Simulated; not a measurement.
# MgSNi3, revPBE with spin-orbit coupling: a self-consistent calculation at fixed positions

Program: an electronic-structure code (development build), plane waves with its own PAW datasets. The cell is a known structure type with other elements put in, then strained and with its atoms displaced. It was generated, and needn't be a real material.

## Input

Lengths are in Å, energies in eV and positions fractional. Keys for the starting density, mixing and convergence are left out.

```yaml
crystal:
  lattice:
    - [4.172379, 0.006387, -0.023392]
    - [0.006387, 4.181034, -0.004307]
    - [-0.023392, -0.004307, 4.210225]
  atoms:
    - { symbol: Mg, position: [0.991017, 0.978576, 0.977835] }
    - { symbol: S, position: [0.514173, 0.509306, 0.514791] }
    - { symbol: Ni, position: [0.063588, 0.571582, 0.473369], spin: 2, spin_axis: [-0.00556, -0.00102, 0.99998] }
    - { symbol: Ni, position: [0.534613, 0.966833, 0.49487], spin: 2, spin_axis: [-0.00556, -0.00102, 0.99998] }
    - { symbol: Ni, position: [0.515857, 0.484888, 0.994312], spin: 2, spin_axis: [-0.00556, -0.00102, 0.99998] }
kpoints:
  mp_grid: { grid: [4, 4, 4], shift: [0.0, 0.0, 0.0] }
magnetization:
  noncollinear: true
  spin_orbit: true
scf:
  occupations: { method: fermi_dirac }
hamiltonian:
  pseudopotentials: { kind: paw_fr }
  xc: revpbe
basis:
  ecutwfc: 420
```

## Result

- Free energy: -20361.4647 eV per cell, -4072.2929 eV per atom (its zero depends on the PAW datasets)
- Energy extrapolated to zero smearing: -20361.4324 eV per cell
- Valence electrons: 70
- k-points at the start of the run: 64
- Spin: spinor wavefunctions, with every site's spin moment under 0.01 μB

Electrons near each atom are the smooth valence density's integral over a sphere (radii in Å: Mg 1.40, S 1.32, Ni 1.38). The spheres may overlap, only waves up to 11 Å⁻¹ are summed, and the values aren't ionic charges.

| Atom | Electrons |
|---|---|
| Mg 1 | 8.82 |
| S 2 | 6.64 |
| Ni 3 | 18.11 |
| Ni 4 | 18.09 |
| Ni 5 | 17.92 |

Long-wave Fourier components of the smooth valence density, as its integral over the cell times exp(-iG·r), in electrons:

| h k l | d, Å | Re | Im |
|---|---|---|---|
| 0 0 1 | 4.210 | -11.1 | -1.03 |
| 0 1 0 | 4.181 | -10.0 | 9.82 |
| 1 0 0 | 4.172 | -12.0 | -0.37 |
| 1 0 -1 | 2.980 | -2.21 | 5.29 |
| 0 1 -1 | 2.970 | -6.33 | -11.0 |
| 0 1 1 | 2.964 | -4.38 | -7.32 |
| 1 1 0 | 2.958 | 0.45 | 11.3 |
| 1 -1 0 | 2.949 | -3.09 | 1.72 |
| 1 0 1 | 2.947 | -4.08 | 2.41 |
| 1 1 -1 | 2.431 | 35.2 | -10.9 |
| 1 -1 -1 | 2.423 | 39.1 | -11.1 |
| 1 1 1 | 2.410 | 37.8 | -4.46 |
| 1 -1 1 | 2.408 | 39.5 | -3.41 |
| 0 0 2 | 2.105 | 38.9 | 6.54 |

This state isn't known to be the ground state.
